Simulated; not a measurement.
# NaIO3, PBE: a self-consistent calculation at fixed positions

Program: an electronic-structure code (development build), plane waves with its own PAW datasets. The cell matches entry 1010597 of the Crystallography Open Database, at 0.978 times its volume per atom.

## Input

Lengths are in Å, energies in eV and positions fractional. Keys for the starting density, mixing and convergence are left out.

```yaml
crystal:
  lattice:
    - [2.854025, 3.161763, 0.0]
    - [2.854025, -3.161763, 0.0]
    - [0.0, 0.0, -4.020453]
  atoms:
    - { symbol: Na, position: [0.0, 0.0, 0.0] }
    - { symbol: I, position: [0.5, 0.5, 0.5] }
    - { symbol: O, position: [0.0, 0.0, 0.5] }
    - { symbol: O, position: [0.5, 0.0, 0.0] }
    - { symbol: O, position: [0.0, 0.5, 0.0] }
kpoints:
  mp_grid: { grid: [4, 4, 5], shift: [0.0, 0.0, 0.0] }
magnetization:
  spin_polarized: false
scf:
  occupations: { method: fermi_dirac }
  lower_state_search: "off"
hamiltonian:
  pseudopotentials: { kind: paw }
  xc: pbe
basis:
  ecutwfc: 420
```

## Result

- Free energy: -10690.2994 eV per cell, -2138.0599 eV per atom (its zero depends on the PAW datasets)
- Energy extrapolated to zero smearing: -10690.1641 eV per cell
- Valence electrons: 44
- k-points at the start of the run: 21
- Spin: not polarised

Electrons near each atom are the smooth valence density's integral over a sphere (radii in Å: Na 1.40, I 1.40, O 0.95). The spheres may overlap, only waves up to 11 Å⁻¹ are summed, and the values aren't ionic charges.

| Atom | Electrons |
|---|---|
| Na 1 | 9.29 |
| I 2 | 14.50 |
| O 3 | 5.33 |
| O 4 | 5.30 |
| O 5 | 5.30 |

Long-wave Fourier components of the smooth valence density, as the integral over the cell of the density times exp(-iG·r), in electrons:

| h k l | d, Å | Re | Im |
|---|---|---|---|
| 0 1 0 | 4.237 | 0.32 | 0.00 |
| 1 0 0 | 4.237 | 0.32 | 0.00 |
| 0 0 1 | 4.021 | 0.43 | 0.00 |
| 1 -1 0 | 3.162 | 12.7 | 0.00 |
| 0 1 1 | 2.917 | 12.0 | 0.00 |
| 0 1 -1 | 2.917 | 12.0 | 0.00 |
| 1 0 1 | 2.917 | 12.0 | 0.00 |
| 1 0 -1 | 2.917 | 12.0 | 0.00 |
| 1 1 0 | 2.854 | 11.9 | 0.00 |
| 1 -1 1 | 2.485 | -13.4 | 0.00 |
| 1 -1 -1 | 2.485 | -13.4 | 0.00 |
| 1 1 1 | 2.327 | -12.4 | 0.00 |
| 1 1 -1 | 2.327 | -12.4 | 0.00 |
| 0 2 0 | 2.119 | 22.0 | 0.00 |

This state isn't known to be the ground state.
